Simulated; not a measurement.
# Fe, PBEsol: a self-consistent calculation at fixed positions

Program: an electronic-structure code (development build), plane waves with its own PAW datasets. The cell matches entry 9008469 of the Crystallography Open Database, at 1.079 times its volume per atom.

## Input

Lengths are in Å, energies in eV and positions fractional. Keys for the starting density, mixing and convergence are left out.

```yaml
crystal:
  lattice:
    - [0.0, 1.841821, 1.841821]
    - [1.841821, 0.0, 1.841821]
    - [1.841821, 1.841821, 0.0]
  atoms:
    - { symbol: Fe, position: [0.0, 0.0, 0.0] }
kpoints:
  mp_grid: { grid: [8, 8, 8], shift: [0.0, 0.0, 0.0] }
magnetization:
  spin_polarized: false
scf:
  occupations: { method: fermi_dirac }
  lower_state_search: "off"
hamiltonian:
  pseudopotentials: { kind: paw }
  xc: pbesol
basis:
  ecutwfc: 420
```

## Result

- Free energy: -4448.3862 eV per cell, -4448.3862 eV per atom (its zero depends on the PAW datasets)
- Energy extrapolated to zero smearing: -4448.3511 eV per cell
- Valence electrons: 16
- k-points at the start of the run: 29
- Spin: not polarised

Electrons near each atom are the smooth valence density's integral over a sphere (radii in Å: Fe 1.40). The spheres may overlap, only waves up to 11 Å⁻¹ are summed, and the values aren't ionic charges.

| Atom | Electrons |
|---|---|
| Fe 1 | 15.76 |

Long-wave Fourier components of the smooth valence density, as its integral over the cell times exp(-iG·r), in electrons:

| h k l | d, Å | Re | Im |
|---|---|---|---|
| 0 0 1 | 2.127 | 8.82 | 0.00 |
| 0 1 0 | 2.127 | 8.82 | 0.00 |
| 1 0 0 | 2.127 | 8.82 | 0.00 |
| 1 1 1 | 2.127 | 8.82 | 0.00 |
| 0 1 1 | 1.842 | 7.65 | 0.00 |
| 1 0 1 | 1.842 | 7.65 | 0.00 |
| 1 1 0 | 1.842 | 7.65 | 0.00 |
| 0 1 -1 | 1.302 | 4.68 | 0.00 |
| 1 0 -1 | 1.302 | 4.68 | 0.00 |
| 1 1 2 | 1.302 | 4.68 | 0.00 |
| 1 -1 0 | 1.302 | 4.68 | 0.00 |
| 1 2 1 | 1.302 | 4.68 | 0.00 |
| 2 1 1 | 1.302 | 4.68 | 0.00 |
| 0 1 2 | 1.111 | 3.29 | 0.00 |

This state isn't known to be the ground state.
